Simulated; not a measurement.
# Si4Nd2Ru2, PBE: a self-consistent calculation at fixed positions

Program: an electronic-structure code (development build), plane waves with its own PAW datasets. The cell is strained, with displaced atoms. It was generated, and needn't be a real material.

## Input

Lengths are in Å, energies in eV and positions fractional. Keys for the starting density, mixing and convergence are left out.

```yaml
crystal:
  lattice:
    - [4.315786, 0.012333, -0.023794]
    - [0.01118, 3.913509, -0.063438]
    - [-1.731701, -0.131149, 7.818148]
  atoms:
    - { symbol: Si, position: [0.034807, 0.277405, 0.092968] }
    - { symbol: Si, position: [0.959028, 0.753674, 0.905521] }
    - { symbol: Si, position: [0.692354, 0.233093, 0.50088] }
    - { symbol: Si, position: [0.340944, 0.773495, 0.50954] }
    - { symbol: Nd, position: [0.412817, 0.258532, 0.802325] }
    - { symbol: Nd, position: [0.597521, 0.764348, 0.191055] }
    - { symbol: Ru, position: [0.128238, 0.220441, 0.380729] }
    - { symbol: Ru, position: [0.874544, 0.773816, 0.595231] }
kpoints:
  mp_grid: { grid: [4, 5, 3], shift: [0.0, 0.5, 0.5] }
magnetization:
  spin_polarized: false
scf:
  occupations: { method: fermi_dirac }
  lower_state_search: "off"
hamiltonian:
  pseudopotentials: { kind: paw }
  xc: pbe
basis:
  ecutwfc: 420
```

## Result

- Free energy: -28964.3805 eV per cell, -3620.5476 eV per atom (its zero depends on the PAW datasets)
- Energy extrapolated to zero smearing: -28963.8585 eV per cell
- Valence electrons: 76
- k-points at the start of the run: 31
- Spin: not polarised

Electrons near each atom are the smooth valence density's integral over a sphere (radii in Å: Si 1.40, Nd 1.40, Ru 1.40). The spheres may overlap, only waves up to 11 Å⁻¹ are summed, and the values aren't ionic charges.

| Atom | Electrons |
|---|---|
| Si 1 | 3.76 |
| Si 2 | 3.61 |
| Si 3 | 4.75 |
| Si 4 | 4.59 |
| Nd 5 | 11.65 |
| Nd 6 | 11.66 |
| Ru 7 | 15.84 |
| Ru 8 | 16.01 |

Long-wave Fourier components of the smooth valence density, as its integral over the cell times exp(-iG·r), in electrons:

| h k l | d, Å | Re | Im |
|---|---|---|---|
| 0 0 1 | 7.805 | -15.7 | -1.33 |
| 1 0 0 | 4.208 | 3.99 | 0.65 |
| 1 0 -1 | 4.104 | -11.2 | 0.91 |
| 0 1 0 | 3.912 | 4.53 | 0.08 |
| 0 0 2 | 3.903 | -2.81 | -0.01 |
| 0 1 -1 | 3.543 | -2.70 | 0.58 |
| 0 1 1 | 3.453 | -4.15 | -2.06 |
| 1 0 1 | 3.403 | -14.5 | -1.65 |
| 1 0 -2 | 3.242 | -6.58 | 1.59 |
| 1 -1 0 | 2.867 | 20.3 | 0.05 |
| 1 1 0 | 2.863 | -16.8 | 0.45 |
| 1 1 -1 | 2.854 | 23.8 | -1.97 |
| 1 -1 -1 | 2.810 | -24.4 | 1.55 |
| 0 1 -2 | 2.809 | -22.6 | 2.97 |

This state isn't known to be the ground state.
